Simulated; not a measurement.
# Na7Cl8, r2SCAN: a self-consistent calculation at fixed positions

Program: an electronic-structure code (development build), plane waves with its own PAW datasets. The cell is a crystal's, with a point defect. It was generated, and needn't be a real material.

## Input

Lengths are in Å, energies in eV and positions fractional. Keys for the starting density, mixing and convergence are left out.

```yaml
crystal:
  lattice:
    - [0.0, 5.61039295, 5.61039295]
    - [5.61039295, 0.0, 5.61039295]
    - [5.61039295, 5.61039295, 0.0]
  atoms:
    - { symbol: Na, position: [0.0, 0.0, 0.5] }
    - { symbol: Na, position: [0.0, 0.5, 0.0] }
    - { symbol: Na, position: [0.0, 0.5, 0.5] }
    - { symbol: Na, position: [0.5, 0.0, 0.0] }
    - { symbol: Na, position: [0.5, 0.0, 0.5] }
    - { symbol: Na, position: [0.5, 0.5, 0.0] }
    - { symbol: Na, position: [0.5, 0.5, 0.5] }
    - { symbol: Cl, position: [0.25, 0.25, 0.25] }
    - { symbol: Cl, position: [0.25, 0.25, 0.75], spin: 0.1667 }
    - { symbol: Cl, position: [0.25, 0.75, 0.25], spin: 0.1667 }
    - { symbol: Cl, position: [0.25, 0.75, 0.75], spin: 0.1667 }
    - { symbol: Cl, position: [0.75, 0.25, 0.25], spin: 0.1667 }
    - { symbol: Cl, position: [0.75, 0.25, 0.75], spin: 0.1667 }
    - { symbol: Cl, position: [0.75, 0.75, 0.25], spin: 0.1667 }
    - { symbol: Cl, position: [0.75, 0.75, 0.75] }
kpoints:
  mp_grid: { grid: [3, 3, 3], shift: [0.0, 0.0, 0.0] }
magnetization:
  spin_polarized: true
scf:
  occupations: { method: fermi_dirac, width: 0.075 }
hamiltonian:
  pseudopotentials: { kind: paw }
  xc: r2scan
basis:
  ecutwfc: 500
```

## Result

- Free energy: -19116.5602 eV per cell, -1274.4373 eV per atom (its zero depends on the PAW datasets)
- Energy extrapolated to zero smearing: -19116.4689 eV per cell
- Valence electrons: 119
- k-points at the start of the run: 4
- Spin: collinear
- Total spin moment of the cell: about 0.7 μB

Electrons near each atom are the smooth valence density's integral over a sphere (radii in Å: Na 1.40, Cl 1.28). The spheres may overlap, only waves up to 11 Å⁻¹ are summed, and the values aren't ionic charges. The spin moments are the program's own, from other spheres that don't overlap.

| Atom | Electrons | Spin moment, μB |
|---|---|---|
| Na 1 | 8.25 | 0.00 |
| Na 2 | 8.25 | 0.00 |
| Na 3 | 8.25 | 0.00 |
| Na 4 | 8.25 | 0.00 |
| Na 5 | 8.25 | 0.00 |
| Na 6 | 8.25 | 0.00 |
| Na 7 | 8.27 | 0.00 |
| Cl 8 | 6.25 | 0.01 |
| Cl 9 | 6.19 | 0.10 |
| Cl 10 | 6.19 | 0.10 |
| Cl 11 | 6.19 | 0.10 |
| Cl 12 | 6.19 | 0.10 |
| Cl 13 | 6.19 | 0.10 |
| Cl 14 | 6.19 | 0.10 |
| Cl 15 | 6.25 | 0.01 |

Long-wave Fourier components of the smooth valence density, as its integral over the cell times exp(-iG·r), in electrons:

| h k l | d, Å | Re | Im |
|---|---|---|---|
| 0 0 1 | 6.478 | -8.11 | 0.00 |
| 0 1 0 | 6.478 | -8.11 | 0.00 |
| 1 0 0 | 6.478 | -8.11 | 0.00 |
| 1 1 1 | 6.478 | -8.11 | 0.00 |
| 0 1 1 | 5.610 | -7.90 | 0.00 |
| 1 0 1 | 5.610 | -7.90 | 0.00 |
| 1 1 0 | 5.610 | -7.90 | 0.00 |
| 0 1 -1 | 3.967 | -7.23 | 0.00 |
| 1 0 -1 | 3.967 | -7.23 | 0.00 |
| 1 1 2 | 3.967 | -7.23 | 0.00 |
| 1 -1 0 | 3.967 | -7.23 | 0.00 |
| 1 2 1 | 3.967 | -7.23 | 0.00 |
| 2 1 1 | 3.967 | -7.23 | 0.00 |
| 0 1 2 | 3.383 | -6.91 | 0.00 |

This state isn't known to be the ground state.
